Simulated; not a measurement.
# Ba2I2F2, r2SCAN: a self-consistent calculation at fixed positions

Program: an electronic-structure code (development build), plane waves with its own PAW datasets. The cell matches entry 9011175 of the Crystallography Open Database, at 0.971 times its volume per atom.

## Input

Lengths are in Å, energies in eV and positions fractional. Keys for the starting density, mixing and convergence are left out.

```yaml
crystal:
  lattice:
    - [4.608396, 0.0, 0.0]
    - [0.0, 4.608396, 0.0]
    - [0.0, 0.0, 7.883982]
  atoms:
    - { symbol: Ba, position: [0.25, 0.25, 0.1704] }
    - { symbol: Ba, position: [0.75, 0.75, 0.8296] }
    - { symbol: I, position: [0.25, 0.25, 0.6522] }
    - { symbol: I, position: [0.75, 0.75, 0.3478] }
    - { symbol: F, position: [0.75, 0.25, 0.0] }
    - { symbol: F, position: [0.25, 0.75, 0.0] }
kpoints:
  mp_grid: { grid: [4, 4, 3], shift: [0.0, 0.0, 0.0] }
magnetization:
  spin_polarized: false
scf:
  occupations: { method: fermi_dirac, width: 0.0127 }
  lower_state_search: "off"
hamiltonian:
  pseudopotentials: { kind: paw }
  xc: r2scan
basis:
  ecutwfc: 500
```

## Result

- Free energy: -28617.8378 eV per cell, -4769.6396 eV per atom (its zero depends on the PAW datasets)
- Energy extrapolated to zero smearing: -28617.8378 eV per cell
- Valence electrons: 68
- k-points at the start of the run: 12
- Spin: not polarised

Electrons near each atom are the smooth valence density's integral over a sphere (radii in Å: Ba 1.40, I 1.40, F 0.96). The spheres may overlap, only waves up to 11 Å⁻¹ are summed, and the values aren't ionic charges.

| Atom | Electrons |
|---|---|
| Ba 1 | 7.34 |
| Ba 2 | 7.34 |
| I 3 | 15.19 |
| I 4 | 15.19 |
| F 5 | 6.74 |
| F 6 | 6.74 |

Long-wave Fourier components of the smooth valence density, as its integral over the cell times exp(-iG·r), in electrons:

| h k l | d, Å | Re | Im |
|---|---|---|---|
| 0 0 1 | 7.884 | 3.48 | 0.00 |
| 0 1 1 | 3.979 | 11.4 | 0.00 |
| 0 1 -1 | 3.979 | -11.4 | 0.00 |
| 1 0 1 | 3.979 | 11.4 | 0.00 |
| 1 0 -1 | 3.979 | -11.4 | 0.00 |
| 0 0 2 | 3.942 | -1.46 | 0.00 |
| 1 1 0 | 3.259 | -18.0 | 0.00 |
| 1 -1 0 | 3.259 | 18.0 | 0.00 |
| 1 1 1 | 3.011 | 19.5 | 0.00 |
| 1 1 -1 | 3.011 | 19.5 | 0.00 |
| 1 -1 1 | 3.011 | -19.5 | 0.00 |
| 1 -1 -1 | 3.011 | -19.5 | 0.00 |
| 0 1 2 | 2.996 | -24.8 | 0.00 |
| 0 1 -2 | 2.996 | 24.8 | 0.00 |

This state isn't known to be the ground state.
